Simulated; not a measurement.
# TiOW4C4, PBE +U: a self-consistent calculation at fixed positions

Program: an electronic-structure code (development build), plane waves with its own PAW datasets. The cell is a stack of two films. It was generated, and needn't be a real material.

## Input

Lengths are in Å, energies in eV and positions fractional. Keys for the starting density, mixing and convergence are left out.

```yaml
crystal:
  lattice:
    - [2.956243, -0.033584, -0.050697]
    - [1.507205, -2.589909, -0.000782]
    - [-0.251001, -0.140444, 14.641958]
  atoms:
    - { symbol: Ti, position: [0.222699, 0.219481, 0.127959] }
    - { symbol: O, position: [0.543241, 0.579955, 0.047211] }
    - { symbol: W, position: [0.764559, 0.018569, 0.353161] }
    - { symbol: W, position: [0.742016, 0.036471, 0.536156] }
    - { symbol: W, position: [0.779739, 0.056738, 0.729756] }
    - { symbol: W, position: [0.710128, 0.112504, 0.920686] }
    - { symbol: C, position: [0.419015, 0.761234, 0.249212] }
    - { symbol: C, position: [0.412918, 0.723364, 0.438873] }
    - { symbol: C, position: [0.434897, 0.755572, 0.631572] }
    - { symbol: C, position: [0.430428, 0.814017, 0.828249] }
kpoints:
  mp_grid: { grid: [7, 7, 2], shift: [0.5, 0.0, 0.5] }
magnetization:
  spin_polarized: true
scf:
  occupations: { method: gaussian, width: 0.0754 }
hamiltonian:
  pseudopotentials: { kind: paw }
  xc: pbe
  hubbard:
    projectors: all-electron-ortho-atomic
    sites: [{ species: Ti, l: d, u_eff: 1.81 }]
basis:
  ecutwfc: 420
```

## Result

- Free energy: -45607.3722 eV per cell, -4560.7372 eV per atom (its zero depends on the PAW datasets)
- Energy extrapolated to zero smearing: -45607.3670 eV per cell
- Valence electrons: 90
- k-points at the start of the run: 49
- Spin: collinear
- Total spin moment of the cell: about 0.2 μB

Electrons near each atom are the smooth valence density's integral over a sphere (radii in Å: Ti 1.40, O 0.95, W 1.40, C 1.06). The spheres may overlap, only waves up to 11 Å⁻¹ are summed, and the values aren't ionic charges. The spin moments are the program's own, from other spheres that don't overlap.

| Atom | Electrons | Spin moment, μB |
|---|---|---|
| Ti 1 | 11.23 | 0.16 |
| O 2 | 5.72 | -0.01 |
| W 3 | 12.96 | 0.00 |
| W 4 | 12.93 | 0.00 |
| W 5 | 12.84 | 0.00 |
| W 6 | 12.68 | -0.04 |
| C 7 | 3.71 | -0.02 |
| C 8 | 4.19 | 0.00 |
| C 9 | 4.04 | 0.00 |
| C 10 | 4.09 | 0.00 |

Eigenvalues of the Hubbard occupation matrices (spin up; spin down):

- Ti 1 3d: 0.19 0.24 0.27 0.32 0.46; 0.18 0.21 0.23 0.24 0.35

Long-wave Fourier components of the smooth valence density, as its integral over the cell times exp(-iG·r), in electrons:

| h k l | d, Å | Re | Im |
|---|---|---|---|
| 0 0 1 | 14.633 | -1.88 | 2.98 |
| 0 0 2 | 7.317 | 3.39 | 1.71 |
| 0 0 3 | 4.878 | 0.48 | -4.91 |
| 0 0 4 | 3.658 | -5.56 | -2.27 |
| 0 0 5 | 2.927 | -12.8 | 16.5 |
| 1 1 0 | 2.588 | 7.73 | 10.2 |
| 0 1 0 | 2.572 | 20.4 | -4.82 |
| 1 1 -1 | 2.557 | 3.09 | -14.0 |
| 0 1 1 | 2.542 | -8.34 | -1.05 |
| 1 1 1 | 2.539 | -8.79 | -1.55 |
| 1 0 0 | 2.537 | -9.55 | 14.4 |
| 0 1 -1 | 2.525 | -7.16 | -11.0 |
| 1 0 -1 | 2.516 | 6.76 | -6.92 |
| 1 0 1 | 2.483 | -11.4 | -7.33 |

This state isn't known to be the ground state.
